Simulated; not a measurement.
# Li4Al2Si2O8, r2SCAN: a self-consistent calculation at fixed positions

Program: an electronic-structure code (development build), plane waves with its own PAW datasets. The cell is a known structure type with other elements put in, at an estimated volume. It was generated, and needn't be a real material.

## Input

Lengths are in Å, energies in eV and positions fractional. Keys for the starting density, mixing and convergence are left out.

```yaml
crystal:
  lattice:
    - [4.845773, 0.0, 0.0]
    - [0.0, 5.125336, 0.0]
    - [-0.036561, 0.0, 6.34703]
  atoms:
    - { symbol: Li, position: [0.0, 0.162, 0.56] }
    - { symbol: Li, position: [0.5, 0.838, 0.06] }
    - { symbol: Li, position: [0.5, 0.325, 0.735] }
    - { symbol: Li, position: [0.0, 0.675, 0.235] }
    - { symbol: Al, position: [0.52, 0.33, 0.245] }
    - { symbol: Al, position: [0.02, 0.67, 0.745] }
    - { symbol: Si, position: [0.0, 0.17, 0.0] }
    - { symbol: Si, position: [0.5, 0.83, 0.5] }
    - { symbol: O, position: [0.355, 0.16, 0.05] }
    - { symbol: O, position: [0.855, 0.84, 0.55] }
    - { symbol: O, position: [0.42, 0.15, 0.455] }
    - { symbol: O, position: [0.92, 0.85, 0.955] }
    - { symbol: O, position: [0.42, 0.65, 0.235] }
    - { symbol: O, position: [0.92, 0.35, 0.735] }
    - { symbol: O, position: [0.845, 0.345, 0.205] }
    - { symbol: O, position: [0.345, 0.655, 0.705] }
kpoints:
  mp_grid: { grid: [4, 4, 3], shift: [0.0, 0.5, 0.5] }
magnetization:
  spin_polarized: false
scf:
  occupations: { method: fermi_dirac }
  lower_state_search: "off"
hamiltonian:
  pseudopotentials: { kind: paw }
  xc: r2scan
basis:
  ecutwfc: 500
```

## Result

- Free energy: -7741.9869 eV per cell, -483.8742 eV per atom (its zero depends on the PAW datasets)
- Energy extrapolated to zero smearing: -7741.9302 eV per cell
- Valence electrons: 74
- k-points at the start of the run: 14
- Spin: not polarised

Electrons near each atom are the smooth valence density's integral over a sphere (radii in Å: Li 1.40, Al 1.40, Si 1.40, O 0.95). The spheres may overlap, only waves up to 11 Å⁻¹ are summed, and the values aren't ionic charges.

| Atom | Electrons |
|---|---|
| Li 1 | 5.10 |
| Li 2 | 5.10 |
| Li 3 | 3.46 |
| Li 4 | 3.46 |
| Al 5 | 5.70 |
| Al 6 | 5.70 |
| Si 7 | 5.19 |
| Si 8 | 5.19 |
| O 9 | 5.92 |
| O 10 | 5.92 |
| O 11 | 5.93 |
| O 12 | 5.93 |
| O 13 | 5.90 |
| O 14 | 5.90 |
| O 15 | 5.95 |
| O 16 | 5.95 |

Long-wave Fourier components of the smooth valence density, as its integral over the cell times exp(-iG·r), in electrons:

| h k l | d, Å | Re | Im |
|---|---|---|---|
| 0 1 0 | 5.125 | 0.72 | 0.00 |
| 0 1 1 | 3.988 | -1.56 | -1.13 |
| 0 1 -1 | 3.988 | 1.56 | -1.13 |
| 1 0 -1 | 3.862 | 3.41 | -8.33 |
| 1 0 1 | 3.841 | 2.47 | 6.19 |
| 1 1 0 | 3.521 | 0.45 | -0.39 |
| 1 -1 0 | 3.521 | -0.45 | 0.39 |
| 0 0 2 | 3.174 | -1.59 | -10.8 |
| 1 1 -1 | 3.084 | 3.82 | -4.46 |
| 1 -1 -1 | 3.084 | 3.82 | -4.46 |
| 1 1 1 | 3.074 | -3.41 | 0.14 |
| 1 -1 1 | 3.074 | -3.41 | 0.14 |
| 0 1 2 | 2.698 | 20.7 | 2.61 |
| 0 1 -2 | 2.698 | 20.7 | -2.61 |

This state isn't known to be the ground state.
